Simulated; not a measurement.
# MnO2Co, PBE: a self-consistent calculation at fixed positions

Program: an electronic-structure code (development build), plane waves with its own PAW datasets. The cell is a known structure type with other elements put in, then strained and with its atoms displaced. It was generated, and needn't be a real material.

## Input

Lengths are in Å, energies in eV and positions fractional. Keys for the starting density, mixing and convergence are left out.

```yaml
crystal:
  lattice:
    - [2.859927, -0.005869, -0.007047]
    - [-1.435046, 2.477731, 0.00501]
    - [-0.008388, -1.646993, 4.78118]
  atoms:
    - { symbol: Mn, position: [0.022339, 0.014015, 0.995222] }
    - { symbol: O, position: [0.231704, 0.466268, 0.713063] }
    - { symbol: O, position: [0.780213, 0.517602, 0.295759] }
    - { symbol: Co, position: [0.494518, 0.00105, 0.51073] }
kpoints:
  mp_grid: { grid: [7, 8, 4], shift: [0.5, 0.0, 0.0] }
magnetization:
  spin_polarized: false
scf:
  occupations: { method: fermi_dirac }
  lower_state_search: "off"
hamiltonian:
  pseudopotentials: { kind: paw }
  xc: pbe
basis:
  ecutwfc: 420
```

## Result

- Free energy: -10156.1147 eV per cell, -2539.0287 eV per atom (its zero depends on the PAW datasets)
- Energy extrapolated to zero smearing: -10155.9997 eV per cell
- Valence electrons: 44
- k-points at the start of the run: 114
- Spin: not polarised

Electrons near each atom are the smooth valence density's integral over a sphere (radii in Å: Mn 1.40, O 0.95, Co 1.39). The spheres may overlap, only waves up to 11 Å⁻¹ are summed, and the values aren't ionic charges.

| Atom | Electrons |
|---|---|
| Mn 1 | 14.64 |
| O 2 | 5.79 |
| O 3 | 5.75 |
| Co 4 | 17.93 |

Long-wave Fourier components of the smooth valence density, as its integral over the cell times exp(-iG·r), in electrons:

| h k l | d, Å | Re | Im |
|---|---|---|---|
| 0 0 1 | 4.782 | -4.81 | 1.45 |
| 1 -1 0 | 2.446 | -2.11 | -0.94 |
| 0 1 -1 | 2.438 | -1.49 | -1.70 |
| 1 0 0 | 2.434 | -1.12 | -1.68 |
| 0 0 2 | 2.391 | 13.4 | -0.58 |
| 1 -1 1 | 2.341 | 12.7 | 0.34 |
| 0 1 0 | 2.340 | 12.5 | -1.22 |
| 1 0 -1 | 2.340 | 12.2 | -0.31 |
| 1 -1 -1 | 2.045 | 23.4 | 0.07 |
| 0 1 -2 | 2.036 | 23.0 | 0.71 |
| 1 0 1 | 2.032 | 23.0 | -1.53 |
| 1 0 -2 | 1.876 | -0.06 | -2.92 |
| 0 1 1 | 1.875 | 0.24 | 0.32 |
| 1 -1 2 | 1.872 | 0.68 | 0.52 |

This state isn't known to be the ground state.
